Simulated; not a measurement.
# Cu2O4Mo2, r2SCAN +U: a self-consistent calculation at fixed positions

Program: an electronic-structure code (development build), plane waves with its own PAW datasets. The cell is a known structure type with other elements put in, then strained and with its atoms displaced. It was generated, and needn't be a real material.

## Input

Lengths are in Å, energies in eV and positions fractional. Keys for the starting density, mixing and convergence are left out.

```yaml
crystal:
  lattice:
    - [3.025186, -0.00897, 0.061555]
    - [-1.520361, 2.748925, -0.082102]
    - [0.235955, -0.227172, 12.272431]
  atoms:
    - { symbol: Cu, position: [0.309785, 0.629495, 0.239888], spin: 1.0 }
    - { symbol: Cu, position: [0.649854, 0.33451, 0.754703], spin: 1.0 }
    - { symbol: O, position: [0.356923, 0.660458, 0.087161] }
    - { symbol: O, position: [0.683079, 0.344316, 0.591884] }
    - { symbol: O, position: [0.338719, 0.682136, 0.415965] }
    - { symbol: O, position: [0.646532, 0.297273, 0.902985] }
    - { symbol: Mo, position: [0.020525, 0.072322, 0.991556], spin: 2.0 }
    - { symbol: Mo, position: [0.035337, 0.005465, 0.497666], spin: 2.0 }
kpoints:
  mp_grid: { grid: [7, 7, 2], shift: [0.5, 0.5, 0.5] }
magnetization:
  spin_polarized: true
  magnetic_field: 331.05
scf:
  occupations: { method: fermi_dirac }
hamiltonian:
  pseudopotentials: { kind: paw }
  xc: r2scan
  hubbard:
    projectors: atomic
    sites:
      - { species: Cu, l: d, u_eff: 1.87 }
      - { species: Mo, l: d, u_eff: 3.44 }
basis:
  ecutwfc: 500
```

## Result

- Free energy: -25463.4020 eV per cell, -3182.9253 eV per atom (its zero depends on the PAW datasets)
- Energy extrapolated to zero smearing: -25463.3952 eV per cell
- Valence electrons: 90
- k-points at the start of the run: 49
- Spin: collinear
- Total spin moment of the cell: about 6.0 μB

Electrons near each atom are the smooth valence density's integral over a sphere (radii in Å: Cu 1.40, O 0.95, Mo 1.40). The spheres may overlap, only waves up to 11 Å⁻¹ are summed, and the values aren't ionic charges. The spin moments are the program's own, from other spheres that don't overlap.

| Atom | Electrons | Spin moment, μB |
|---|---|---|
| Cu 1 | 18.48 | 0.02 |
| Cu 2 | 18.73 | 0.01 |
| O 3 | 5.80 | 0.07 |
| O 4 | 5.77 | 0.05 |
| O 5 | 5.84 | 0.04 |
| O 6 | 5.88 | 0.07 |
| Mo 7 | 13.07 | 1.54 |
| Mo 8 | 13.07 | 1.44 |

Long-wave Fourier components of the smooth valence density, as its integral over the cell times exp(-iG·r), in electrons:

| h k l | d, Å | Re | Im |
|---|---|---|---|
| 0 0 1 | 12.259 | 1.53 | 1.10 |
| 0 0 2 | 6.129 | -1.97 | 0.39 |
| 0 0 3 | 4.086 | -5.41 | 0.66 |
| 0 0 4 | 3.065 | 32.9 | 3.85 |
| 0 1 0 | 2.743 | -10.9 | -5.31 |
| 0 1 -1 | 2.698 | -31.0 | -5.91 |
| 0 1 1 | 2.656 | 28.8 | -0.33 |
| 1 -1 0 | 2.653 | -6.51 | 1.24 |
| 1 0 0 | 2.643 | -8.75 | -3.68 |
| 1 -1 1 | 2.622 | 32.0 | 4.16 |
| 1 0 1 | 2.592 | -32.1 | -2.73 |
| 1 0 -1 | 2.575 | 29.2 | 2.61 |
| 1 -1 -1 | 2.566 | -31.8 | 4.33 |
| 0 1 -2 | 2.539 | 22.3 | -3.46 |

This state isn't known to be the ground state.
